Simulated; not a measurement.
# PrB6, PBEsol: a self-consistent calculation at fixed positions

Program: an electronic-structure code (development build), plane waves with its own PAW datasets. The cell is strained, with displaced atoms. It was generated, and needn't be a real material.

## Input

Lengths are in Å, energies in eV and positions fractional. Keys for the starting density, mixing and convergence are left out.

```yaml
crystal:
  lattice:
    - [4.182879, 0.098453, 0.052016]
    - [0.098453, 3.991951, 0.003641]
    - [0.052016, 0.003641, 4.141904]
  atoms:
    - { symbol: Pr, position: [0.009221, 0.999883, 0.994239] }
    - { symbol: B, position: [0.501643, 0.503009, 0.219925] }
    - { symbol: B, position: [0.514905, 0.502402, 0.781663] }
    - { symbol: B, position: [0.212603, 0.498306, 0.495962] }
    - { symbol: B, position: [0.789941, 0.496648, 0.49339] }
    - { symbol: B, position: [0.494773, 0.201202, 0.492301] }
    - { symbol: B, position: [0.493513, 0.781254, 0.497078] }
kpoints:
  mp_grid: { grid: [4, 5, 4], shift: [0.0, 0.0, 0.0] }
magnetization:
  spin_polarized: false
scf:
  occupations: { method: fermi_dirac }
  lower_state_search: "off"
hamiltonian:
  pseudopotentials: { kind: paw }
  xc: pbesol
basis:
  ecutwfc: 420
```

## Result

- Free energy: -7759.6657 eV per cell, -1108.5237 eV per atom (its zero depends on the PAW datasets)
- Energy extrapolated to zero smearing: -7759.4626 eV per cell
- Valence electrons: 31
- k-points at the start of the run: 42
- Spin: not polarised

Electrons near each atom are the smooth valence density's integral over a sphere (radii in Å: Pr 1.40, B 1.15). The spheres may overlap, only waves up to 11 Å⁻¹ are summed, and the values aren't ionic charges.

| Atom | Electrons |
|---|---|
| Pr 1 | 10.39 |
| B 2 | 3.86 |
| B 3 | 3.72 |
| B 4 | 3.76 |
| B 5 | 3.75 |
| B 6 | 3.81 |
| B 7 | 4.02 |

Long-wave Fourier components of the smooth valence density, as its integral over the cell times exp(-iG·r), in electrons:

| h k l | d, Å | Re | Im |
|---|---|---|---|
| 1 0 0 | 4.178 | 0.81 | -0.42 |
| 0 0 1 | 4.141 | 0.63 | 0.01 |
| 0 1 0 | 3.989 | 0.84 | 0.07 |
| 1 0 1 | 2.978 | 7.11 | 0.12 |
| 1 1 0 | 2.957 | 6.94 | -0.62 |
| 1 0 -1 | 2.905 | 6.99 | -0.45 |
| 0 1 1 | 2.874 | 6.70 | 0.27 |
| 0 1 -1 | 2.871 | 6.75 | -0.27 |
| 1 -1 0 | 2.818 | 6.35 | -0.35 |
| 1 1 1 | 2.428 | 5.35 | -0.02 |
| 1 1 -1 | 2.386 | 4.92 | -0.32 |
| 1 -1 1 | 2.348 | 4.89 | -0.12 |
| 1 -1 -1 | 2.312 | 4.59 | -0.39 |
| 2 0 0 | 2.089 | 4.22 | -0.33 |

This state isn't known to be the ground state.
